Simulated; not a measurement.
# LuPb2, a composed functional: a self-consistent calculation at fixed positions

Program: an electronic-structure code (development build), plane waves with its own PAW datasets. The cell is strained, with displaced atoms. It was generated, and needn't be a real material.

## Input

Lengths are in Å, energies in eV and positions fractional. Keys for the starting density, mixing and convergence are left out.

```yaml
crystal:
  lattice:
    - [0.06992, 3.653444, 0.021502]
    - [3.664915, 0.06992, -0.017523]
    - [1.898434, 1.823622, -6.554349]
  atoms:
    - { symbol: Lu, position: [0.938413, 0.024113, 0.015083] }
    - { symbol: Pb, position: [0.365647, 0.293687, 0.316521] }
    - { symbol: Pb, position: [0.694163, 0.673814, 0.653713] }
kpoints:
  mp_grid: { grid: [5, 5, 3], shift: [0.5, 0.0, 0.0] }
magnetization:
  spin_polarized: false
scf:
  occupations: { method: fermi_dirac }
  lower_state_search: "off"
hamiltonian:
  pseudopotentials: { kind: paw }
  xc:
    exchange: { pbe: { weight: 1.0, kappa: 0.903, mu: 0.1386 } }
    correlation: pbesol
basis:
  ecutwfc: 420
```

## Result

- Free energy: -38201.7199 eV per cell, -12733.9066 eV per atom (its zero depends on the PAW datasets)
- Energy extrapolated to zero smearing: -38201.6829 eV per cell
- Valence electrons: 53
- k-points at the start of the run: 38
- Spin: not polarised

Electrons near each atom are the smooth valence density's integral over a sphere (radii in Å: Lu 1.40, Pb 1.40). The spheres may overlap, only waves up to 11 Å⁻¹ are summed, and the values aren't ionic charges.

| Atom | Electrons |
|---|---|
| Lu 1 | 22.80 |
| Pb 2 | 12.09 |
| Pb 3 | 12.01 |

Long-wave Fourier components of the smooth valence density, as its integral over the cell times exp(-iG·r), in electrons:

| h k l | d, Å | Re | Im |
|---|---|---|---|
| 0 0 1 | 6.556 | 10.8 | -3.25 |
| 0 1 1 | 3.537 | 7.25 | -6.71 |
| 1 0 0 | 3.528 | 8.45 | 8.71 |
| 0 1 0 | 3.519 | 12.0 | -3.49 |
| 1 0 1 | 3.507 | 9.20 | 6.20 |
| 0 0 2 | 3.278 | 9.34 | -5.01 |
| 0 1 2 | 2.821 | 28.7 | -1.63 |
| 1 0 -1 | 2.819 | 28.0 | 3.78 |
| 0 1 -1 | 2.794 | 30.1 | -0.80 |
| 1 0 2 | 2.786 | 29.8 | 3.21 |
| 1 1 1 | 2.637 | 28.3 | 2.31 |
| 1 -1 0 | 2.538 | 24.7 | 4.40 |
| 1 1 0 | 2.448 | 7.46 | 4.09 |
| 1 1 2 | 2.445 | 10.7 | 0.27 |

This state isn't known to be the ground state.
